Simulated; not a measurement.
# S2CuSc, r2SCAN: a self-consistent calculation at fixed positions

Program: an electronic-structure code (development build), plane waves with its own PAW datasets. The cell matches entry 1527295 of the Crystallography Open Database, at 1.045 times its volume per atom.

## Input

Lengths are in Å, energies in eV and positions fractional. Keys for the starting density, mixing and convergence are left out.

```yaml
crystal:
  lattice:
    - [1.894232, 3.280904, 0.0]
    - [-1.894232, 3.280904, 0.0]
    - [0.0, 0.0, 6.188106]
  atoms:
    - { symbol: S, position: [0.3333, 0.3334, 0.776] }
    - { symbol: S, position: [0.6667, 0.6666, 0.2542] }
    - { symbol: Cu, position: [0.3333, 0.3334, 0.4126] }
    - { symbol: Sc, position: [0.0, 0.0, 0.0] }
kpoints:
  mp_grid: { grid: [6, 6, 3], shift: [0.0, 0.0, 0.0] }
magnetization:
  spin_polarized: false
scf:
  occupations: { method: fermi_dirac }
  lower_state_search: "off"
hamiltonian:
  pseudopotentials: { kind: paw }
  xc: r2scan
basis:
  ecutwfc: 500
```

## Result

- Free energy: -10589.3656 eV per cell, -2647.3414 eV per atom (its zero depends on the PAW datasets)
- Energy extrapolated to zero smearing: -10589.3653 eV per cell
- Valence electrons: 42
- k-points at the start of the run: 34
- Spin: not polarised

Electrons near each atom are the smooth valence density's integral over a sphere (radii in Å: S 1.32, Cu 1.40, Sc 1.40). The spheres may overlap, only waves up to 11 Å⁻¹ are summed, and the values aren't ionic charges.

| Atom | Electrons |
|---|---|
| S 1 | 5.45 |
| S 2 | 5.49 |
| Cu 3 | 18.63 |
| Sc 4 | 9.42 |

Long-wave Fourier components of the smooth valence density, as its integral over the cell times exp(-iG·r), in electrons:

| h k l | d, Å | Re | Im |
|---|---|---|---|
| 0 0 1 | 6.188 | -5.14 | -9.20 |
| 0 1 0 | 3.281 | -3.96 | -13.1 |
| 1 0 0 | 3.281 | -3.95 | -13.1 |
| 1 1 0 | 3.281 | -3.95 | 13.1 |
| 0 0 2 | 3.094 | 7.72 | 14.2 |
| 0 1 1 | 2.899 | 9.77 | 13.9 |
| 0 1 -1 | 2.899 | 14.2 | 6.41 |
| 1 0 1 | 2.899 | 9.76 | 13.9 |
| 1 0 -1 | 2.899 | 14.2 | 6.42 |
| 1 1 1 | 2.899 | 14.2 | -6.42 |
| 1 1 -1 | 2.899 | 9.76 | -13.9 |
| 0 1 2 | 2.251 | 13.2 | -10.8 |
| 0 1 -2 | 2.251 | -6.87 | 0.82 |
| 1 0 2 | 2.251 | 13.2 | -10.8 |

This state isn't known to be the ground state.
